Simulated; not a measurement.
# Ba3Yb4O9, LDA: a self-consistent calculation at fixed positions

Program: an electronic-structure code (development build), plane waves with its own PAW datasets. The cell is disordered. It was generated, and needn't be a real material.

## Input

Lengths are in Å, energies in eV and positions fractional. Keys for the starting density, mixing and convergence are left out.

```yaml
crystal:
  lattice:
    - [6.027888, -0.637433, -0.530387]
    - [0.576578, 6.951656, -0.777313]
    - [0.083017, -0.880055, 6.784854]
  atoms:
    - { symbol: Ba, position: [0.0143, 0.565388, 0.246427] }
    - { symbol: Ba, position: [0.518645, 0.427244, 0.398098] }
    - { symbol: Ba, position: [0.872536, 0.047674, 0.402424] }
    - { symbol: Yb, position: [0.750069, 0.358069, 0.820303] }
    - { symbol: Yb, position: [0.252197, 0.257789, 0.856062] }
    - { symbol: Yb, position: [0.375367, 0.904078, 0.499247] }
    - { symbol: Yb, position: [0.98118, 0.896381, 0.923244] }
    - { symbol: O, position: [0.71658, 0.155366, 0.084769] }
    - { symbol: O, position: [0.561264, 0.935679, 0.95605] }
    - { symbol: O, position: [0.279438, 0.136648, 0.166254] }
    - { symbol: O, position: [0.662857, 0.01193, 0.761281] }
    - { symbol: O, position: [0.492392, 0.989754, 0.198855] }
    - { symbol: O, position: [0.357218, 0.585983, 0.80551] }
    - { symbol: O, position: [0.440998, 0.567819, 0.042382] }
    - { symbol: O, position: [0.064693, 0.467473, 0.668011] }
    - { symbol: O, position: [0.178214, 0.688146, 0.661212] }
kpoints:
  mp_grid: { grid: [3, 3, 3], shift: [0.0, 0.5, 0.5] }
magnetization:
  spin_polarized: false
scf:
  occupations: { method: fermi_dirac }
  lower_state_search: "off"
hamiltonian:
  pseudopotentials: { kind: paw }
  xc: lda
basis:
  ecutwfc: 420
```

## Result

- Free energy: -76566.6702 eV per cell, -4785.4169 eV per atom (its zero depends on the PAW datasets)
- Energy extrapolated to zero smearing: -76566.4343 eV per cell
- Valence electrons: 180
- k-points at the start of the run: 14
- Spin: not polarised

Electrons near each atom are the smooth valence density's integral over a sphere (radii in Å: Ba 1.40, Yb 1.40, O 0.95). The spheres may overlap, only waves up to 11 Å⁻¹ are summed, and the values aren't ionic charges.

| Atom | Electrons |
|---|---|
| Ba 1 | 7.46 |
| Ba 2 | 7.44 |
| Ba 3 | 7.51 |
| Yb 4 | 22.17 |
| Yb 5 | 22.16 |
| Yb 6 | 22.17 |
| Yb 7 | 22.05 |
| O 8 | 5.48 |
| O 9 | 5.38 |
| O 10 | 5.47 |
| O 11 | 5.55 |
| O 12 | 5.48 |
| O 13 | 5.44 |
| O 14 | 5.44 |
| O 15 | 5.48 |
| O 16 | 5.52 |

Long-wave Fourier components of the smooth valence density, as its integral over the cell times exp(-iG·r), in electrons:

| h k l | d, Å | Re | Im |
|---|---|---|---|
| 0 1 0 | 6.817 | 19.7 | -13.5 |
| 0 0 1 | 6.634 | 25.0 | 37.6 |
| 1 0 0 | 6.071 | -6.11 | -14.2 |
| 0 1 -1 | 5.444 | -14.5 | -7.72 |
| 1 0 -1 | 4.633 | 14.4 | 1.54 |
| 1 -1 0 | 4.598 | -14.8 | -7.29 |
| 1 1 0 | 4.472 | 6.80 | 2.25 |
| 1 0 1 | 4.339 | 15.8 | 23.4 |
| 0 1 1 | 4.274 | 12.3 | -29.8 |
| 1 1 -1 | 4.119 | 6.23 | 13.8 |
| 1 -1 1 | 3.991 | 34.3 | -1.49 |
| 1 -1 -1 | 3.598 | 32.2 | -5.79 |
| 0 2 0 | 3.409 | 14.7 | 35.5 |
| 1 1 1 | 3.400 | 1.75 | 28.9 |

This state isn't known to be the ground state.
